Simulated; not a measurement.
# K6Al2, a composed functional: a self-consistent calculation at fixed positions

Program: an electronic-structure code (development build), plane waves with its own PAW datasets. The cell is a known structure type with other elements put in, then strained and with its atoms displaced. It was generated, and needn't be a real material.

## Input

Lengths are in Å, energies in eV and positions fractional. Keys for the starting density, mixing and convergence are left out.

```yaml
crystal:
  lattice:
    - [3.441582, 5.914136, -0.001962]
    - [3.372141, -5.874007, -0.004932]
    - [2.225045, 0.011369, -6.713835]
  atoms:
    - { symbol: K, position: [0.430145, 0.069412, 0.227011] }
    - { symbol: K, position: [0.940555, 0.577586, 0.766414] }
    - { symbol: K, position: [0.591792, 0.929971, 0.776755] }
    - { symbol: K, position: [0.066466, 0.428761, 0.231219] }
    - { symbol: K, position: [0.223074, 0.224942, 0.766897] }
    - { symbol: K, position: [0.785357, 0.791895, 0.227354] }
    - { symbol: Al, position: [0.157132, 0.824859, 0.991228] }
    - { symbol: Al, position: [0.835719, 0.175782, 0.006315] }
kpoints:
  mp_grid: { grid: [2, 2, 2], shift: [0, 0, 0] }
magnetization:
  spin_polarized: false
scf:
  occupations: { method: cold, width: 0.1077 }
hamiltonian:
  pseudopotentials: { kind: paw }
  xc:
    exchange: hjs_pbesol
    correlation: pbesol
    exx: { coeff: 0.214, omega: 0.235 }
basis:
  ecutwfc: 420
```

## Result

The hybrid ran on the mesh above. Its free energy and density were then corrected to a 3×3×3 mesh, by adding the change that a PBEsol run showed between the two meshes.

- Free energy: -10178.7578 eV per cell, -1272.3447 eV per atom (its zero depends on the PAW datasets)
- Valence electrons: 60
- k-points at the start of the run: 8
- Spin: not polarised

Electrons near each atom are the smooth valence density's integral over a sphere (radii in Å: K 1.40, Al 1.40). The spheres may overlap, only waves up to 11 Å⁻¹ are summed, and the values aren't ionic charges.

| Atom | Electrons |
|---|---|
| K 1 | 8.00 |
| K 2 | 8.03 |
| K 3 | 7.99 |
| K 4 | 8.02 |
| K 5 | 7.99 |
| K 6 | 8.01 |
| Al 7 | 2.16 |
| Al 8 | 2.20 |

Long-wave Fourier components of the smooth valence density, as its integral over the cell times exp(-iG·r), in electrons:

| h k l | d, Å | Re | Im |
|---|---|---|---|
| 0 0 1 | 6.712 | 10.8 | 0.06 |
| 1 -1 0 | 5.894 | -5.71 | 0.96 |
| 1 0 0 | 5.696 | 5.81 | 0.56 |
| 0 1 0 | 5.642 | 5.14 | 0.11 |
| 1 0 1 | 5.097 | 3.61 | 0.70 |
| 0 1 1 | 5.060 | 3.91 | -0.34 |
| 1 -1 -1 | 4.430 | -1.81 | -0.45 |
| 1 -1 1 | 4.427 | -2.38 | 1.05 |
| 1 0 -1 | 3.848 | -0.33 | 0.14 |
| 0 1 -1 | 3.830 | 0.73 | 0.76 |
| 2 -1 0 | 3.375 | -1.65 | -0.17 |
| 0 0 2 | 3.356 | -30.3 | -0.27 |
| 1 1 1 | 3.356 | 0.14 | 0.12 |
| 1 -2 0 | 3.341 | 1.48 | 0.36 |

This state isn't known to be the ground state.
